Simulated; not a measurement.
# Ir3Ti, r2SCAN with spin-orbit coupling: a self-consistent calculation at fixed positions

Program: an electronic-structure code (development build), plane waves with its own PAW datasets. The cell is strained, with displaced atoms. It was generated, and needn't be a real material.

## Input

Lengths are in Å, energies in eV and positions fractional. Keys for the starting density, mixing and convergence are left out.

```yaml
crystal:
  lattice:
    - [3.936416, -0.007856, -0.014334]
    - [-0.007856, 3.936949, 0.001984]
    - [-0.014334, 0.001984, 3.947305]
  atoms:
    - { symbol: Ir, position: [0.984947, 0.53209, 0.564126] }
    - { symbol: Ir, position: [0.451692, 0.950727, 0.491622] }
    - { symbol: Ir, position: [0.49772, 0.502226, 0.111401] }
    - { symbol: Ti, position: [0.024773, 0.073403, 0.987187] }
kpoints:
  mp_grid: { grid: [5, 5, 5], shift: [0.0, 0.5, 0.5] }
magnetization:
  noncollinear: true
  spin_orbit: true
scf:
  occupations: { method: gaussian, width: 0.0415 }
hamiltonian:
  pseudopotentials: { kind: paw_fr }
  xc: r2scan
basis:
  ecutwfc: 500
```

## Result

- Free energy: -38276.4889 eV per cell, -9569.1222 eV per atom (its zero depends on the PAW datasets)
- Energy extrapolated to zero smearing: -38276.4878 eV per cell
- Valence electrons: 63
- k-points at the start of the run: 63
- Spin: spinor wavefunctions, with every site's spin moment under 0.01 μB

Electrons near each atom are the smooth valence density's integral over a sphere (radii in Å: Ir 1.40, Ti 1.40). The spheres may overlap, only waves up to 11 Å⁻¹ are summed, and the values aren't ionic charges.

| Atom | Electrons |
|---|---|
| Ir 1 | 16.21 |
| Ir 2 | 16.33 |
| Ir 3 | 16.29 |
| Ti 4 | 11.19 |

Long-wave Fourier components of the smooth valence density, as the integral over the cell of the density times exp(-iG·r), in electrons:

| h k l | d, Å | Re | Im |
|---|---|---|---|
| 0 0 1 | 3.947 | -5.47 | -3.02 |
| 0 1 0 | 3.937 | -4.83 | 2.45 |
| 1 0 0 | 3.936 | -3.13 | -4.09 |
| 1 0 -1 | 2.797 | 0.48 | -9.87 |
| 1 -1 0 | 2.789 | -2.35 | -0.33 |
| 0 1 1 | 2.789 | -1.70 | -5.04 |
| 0 1 -1 | 2.786 | -1.19 | -9.91 |
| 1 1 0 | 2.778 | -1.95 | -8.31 |
| 1 0 1 | 2.777 | -0.50 | 11.3 |
| 1 -1 -1 | 2.284 | 23.2 | 10.1 |
| 1 1 -1 | 2.277 | 22.3 | 6.77 |
| 1 -1 1 | 2.272 | 24.5 | -2.68 |
| 1 1 1 | 2.267 | 21.6 | -6.43 |
| 0 0 2 | 1.974 | 14.8 | -8.09 |

This state isn't known to be the ground state.
